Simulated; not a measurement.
# K2OsO2Cl4, a composed functional: a self-consistent calculation at fixed positions

Program: an electronic-structure code (development build), plane waves with its own PAW datasets. The cell is strained, with displaced atoms. It was generated, and needn't be a real material.

## Input

Lengths are in Å, energies in eV and positions fractional. Keys for the starting density, mixing and convergence are left out.

```yaml
crystal:
  lattice:
    - [-3.537929, 3.552498, 4.481062]
    - [3.539075, -3.504732, 4.443822]
    - [3.530354, 3.497157, -4.442906]
  atoms:
    - { symbol: K, position: [0.739929, 0.222086, 0.473993] }
    - { symbol: K, position: [0.262117, 0.759939, 0.496496] }
    - { symbol: Os, position: [0.988288, 0.006378, 0.991545] }
    - { symbol: O, position: [0.231628, 0.226461, 0.023699] }
    - { symbol: O, position: [0.799035, 0.793632, 0.98068] }
    - { symbol: Cl, position: [0.276487, 0.226538, 0.501365] }
    - { symbol: Cl, position: [0.226612, 0.736552, 0.979985] }
    - { symbol: Cl, position: [0.759896, 0.737297, 0.500344] }
    - { symbol: Cl, position: [0.728146, 0.247417, 0.97794] }
kpoints:
  mp_grid: { grid: [3, 3, 4], shift: [0.5, 0.0, 0.5] }
magnetization:
  spin_polarized: false
scf:
  occupations: { method: fermi_dirac, width: 0.0628 }
  lower_state_search: "off"
hamiltonian:
  pseudopotentials: { kind: paw }
  xc:
    exchange: { pbe: { weight: 1.0, kappa: 1.055, mu: 0.1572 } }
    correlation: pbesol
basis:
  ecutwfc: 420
```

## Result

- Free energy: -19772.9182 eV per cell, -2196.9909 eV per atom (its zero depends on the PAW datasets)
- Energy extrapolated to zero smearing: -19772.9182 eV per cell
- Valence electrons: 74
- k-points at the start of the run: 18
- Spin: not polarised

Electrons near each atom are the smooth valence density's integral over a sphere (radii in Å: K 1.40, Os 1.40, O 0.95, Cl 1.28). The spheres may overlap, only waves up to 11 Å⁻¹ are summed, and the values aren't ionic charges.

| Atom | Electrons |
|---|---|
| K 1 | 7.80 |
| K 2 | 7.80 |
| Os 3 | 15.15 |
| O 4 | 5.46 |
| O 5 | 5.62 |
| Cl 6 | 6.17 |
| Cl 7 | 6.17 |
| Cl 8 | 6.19 |
| Cl 9 | 6.17 |

Long-wave Fourier components of the smooth valence density, as its integral over the cell times exp(-iG·r), in electrons:

| h k l | d, Å | Re | Im |
|---|---|---|---|
| 1 0 0 | 5.561 | 13.8 | 0.71 |
| 0 1 0 | 5.542 | 17.1 | -0.59 |
| 1 0 -1 | 5.541 | 17.5 | -0.17 |
| 0 1 -1 | 5.503 | 15.1 | -1.39 |
| 1 -1 0 | 4.997 | 9.14 | -1.56 |
| 0 0 1 | 4.986 | 9.32 | 0.74 |
| 1 1 -1 | 4.462 | 10.6 | 2.28 |
| 1 -1 -1 | 3.535 | 14.1 | 0.91 |
| 1 -1 1 | 3.525 | 14.4 | 1.67 |
| 2 0 -1 | 3.341 | 12.6 | -1.78 |
| 1 1 0 | 3.338 | 11.9 | 3.75 |
| 0 2 -1 | 3.316 | 12.3 | 1.83 |
| 1 1 -2 | 3.312 | 13.3 | -1.90 |
| 2 -1 0 | 2.985 | 9.87 | 1.69 |

This state isn't known to be the ground state.
